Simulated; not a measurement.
# Ta3Ge7, r2SCAN: a self-consistent calculation at fixed positions

Program: an electronic-structure code (development build), plane waves with its own PAW datasets. The system is an isolated atom, molecule or cluster in a periodic box.

## Input

Lengths are in Å, energies in eV and positions fractional. Keys for the starting density, mixing and convergence are left out.

```yaml
crystal:
  lattice:
    - [12.382263, 0.0, 0.0]
    - [0.0, 12.403887, 0.0]
    - [0.0, 0.0, 13.508473]
  atoms:
    - { symbol: Ta, position: [0.519582131, 0.551563852, 0.480106975], spin: 0.1 }
    - { symbol: Ge, position: [0.630554483, 0.419186189, 0.371276971], spin: 0.1 }
    - { symbol: Ge, position: [0.391268024, 0.577927547, 0.630669895], spin: 0.1 }
    - { symbol: Ge, position: [0.599189371, 0.665252974, 0.625150225], spin: 0.1 }
    - { symbol: Ge, position: [0.453557085, 0.540179656, 0.295290132], spin: 0.1 }
    - { symbol: Ta, position: [0.565485759, 0.459725357, 0.704709868], spin: 0.1 }
    - { symbol: Ge, position: [0.690578872, 0.43335895, 0.555247108], spin: 0.1 }
    - { symbol: Ge, position: [0.481942986, 0.343186564, 0.565646975], spin: 0.1 }
    - { symbol: Ta, position: [0.418023868, 0.334747026, 0.376109468], spin: 0.1 }
    - { symbol: Ge, position: [0.309421128, 0.467782078, 0.486785149], spin: 0.1 }
kpoints:
  mp_grid: { grid: [1, 1, 1], shift: [0.0, 0.0, 0.0] }
magnetization:
  spin_polarized: true
scf:
  occupations: { method: gaussian, width: 0.0368 }
hamiltonian:
  pseudopotentials: { kind: paw }
  xc: r2scan
basis:
  ecutwfc: 500
```

## Result

- Free energy: -59937.5666 eV per cell, -5993.7567 eV per atom (its zero depends on the PAW datasets)
- Energy extrapolated to zero smearing: -59937.5666 eV per cell
- Valence electrons: 137
- k-points at the start of the run: 1
- Spin: collinear
- Total spin moment of the cell: about 1.0 μB

Electrons near each atom are the smooth valence density's integral over a sphere (radii in Å: Ta 1.40, Ge 1.40). The spheres may overlap, only waves up to 11 Å⁻¹ are summed, and the values aren't ionic charges. The spin moments are the program's own, from other spheres that don't overlap.

| Atom | Electrons | Spin moment, μB |
|---|---|---|
| Ta 1 | 11.22 | 0.22 |
| Ge 2 | 12.83 | -0.05 |
| Ge 3 | 12.87 | 0.04 |
| Ge 4 | 12.75 | 0.13 |
| Ge 5 | 12.72 | 0.08 |
| Ta 6 | 11.04 | -0.04 |
| Ge 7 | 12.89 | 0.02 |
| Ge 8 | 12.90 | -0.01 |
| Ta 9 | 10.98 | 0.16 |
| Ge 10 | 12.85 | -0.03 |

Long-wave Fourier components of the smooth valence density, as its integral over the cell times exp(-iG·r), in electrons:

| h k l | d, Å | Re | Im |
|---|---|---|---|
| 0 0 1 | 13.508 | -96.2 | 7.38 |
| 0 1 0 | 12.404 | -107 | -14.3 |
| 1 0 0 | 12.382 | -102 | 4.28 |
| 0 1 1 | 9.136 | 62.5 | 9.75 |
| 0 1 -1 | 9.136 | 86.6 | 17.4 |
| 1 0 1 | 9.128 | 59.5 | -6.74 |
| 1 0 -1 | 9.128 | 77.1 | 2.58 |
| 1 1 0 | 8.763 | 78.1 | 6.17 |
| 1 -1 0 | 8.763 | 77.9 | -11.1 |
| 1 1 1 | 7.352 | -36.6 | -6.05 |
| 1 1 -1 | 7.352 | -63.5 | -8.86 |
| 1 -1 1 | 7.352 | -54.7 | 11.3 |
| 1 -1 -1 | 7.352 | -49.0 | 7.16 |
| 0 0 2 | 6.754 | 20.6 | -14.0 |

This state isn't known to be the ground state.
